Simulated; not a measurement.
# Lu2, HSE06: a self-consistent calculation at fixed positions

Program: an electronic-structure code (development build), plane waves with its own PAW datasets. The cell is strained, with displaced atoms. It was generated, and needn't be a real material.

## Input

Lengths are in Å, energies in eV and positions fractional. Keys for the starting density, mixing and convergence are left out.

```yaml
crystal:
  lattice:
    - [1.828083, 3.131605, -0.038205]
    - [-1.840722, 3.138902, -0.040282]
    - [0.003295, -0.071889, 5.71877]
  atoms:
    - { symbol: Lu, position: [0.260017, 0.424889, 0.280999] }
    - { symbol: Lu, position: [0.638786, 0.734468, 0.773156] }
kpoints:
  mp_grid: { grid: [4, 4, 2], shift: [0, 0, 0] }
magnetization:
  spin_polarized: false
scf:
  occupations: { method: fermi_dirac }
hamiltonian:
  pseudopotentials: { kind: paw }
  xc: hse06
basis:
  ecutwfc: 420
```

## Result

The hybrid ran on the mesh above. Its free energy and density were then corrected to a 6×6×3 mesh, by adding the change that a PBE run showed between the two meshes.

- Free energy: -29464.3173 eV per cell, -14732.1587 eV per atom (its zero depends on the PAW datasets)
- Valence electrons: 50
- k-points at the start of the run: 20
- Spin: not polarised

Electrons near each atom are the smooth valence density's integral over a sphere (radii in Å: Lu 1.40). The spheres may overlap, only waves up to 11 Å⁻¹ are summed, and the values aren't ionic charges.

| Atom | Electrons |
|---|---|
| Lu 1 | 22.70 |
| Lu 2 | 22.70 |

Long-wave Fourier components of the smooth valence density, as its integral over the cell times exp(-iG·r), in electrons:

| h k l | d, Å | Re | Im |
|---|---|---|---|
| 0 0 1 | 5.717 | -1.08 | 0.18 |
| 0 1 0 | 3.172 | -17.4 | 9.53 |
| 1 0 0 | 3.161 | -12.4 | -4.09 |
| 1 1 0 | 3.135 | -19.2 | 3.55 |
| 0 0 2 | 2.859 | -31.2 | 11.1 |
| 0 1 -1 | 2.790 | 26.0 | -8.91 |
| 1 0 -1 | 2.780 | 27.0 | 14.3 |
| 1 1 -1 | 2.778 | -26.6 | 0.34 |
| 0 1 1 | 2.758 | -20.7 | 16.4 |
| 1 0 1 | 2.753 | -29.5 | -4.39 |
| 1 1 1 | 2.720 | 25.5 | -9.38 |
| 1 1 -2 | 2.139 | 16.0 | 2.54 |
| 0 1 -2 | 2.138 | 14.0 | -2.26 |
| 1 0 -2 | 2.133 | 6.99 | 5.40 |

This state isn't known to be the ground state.
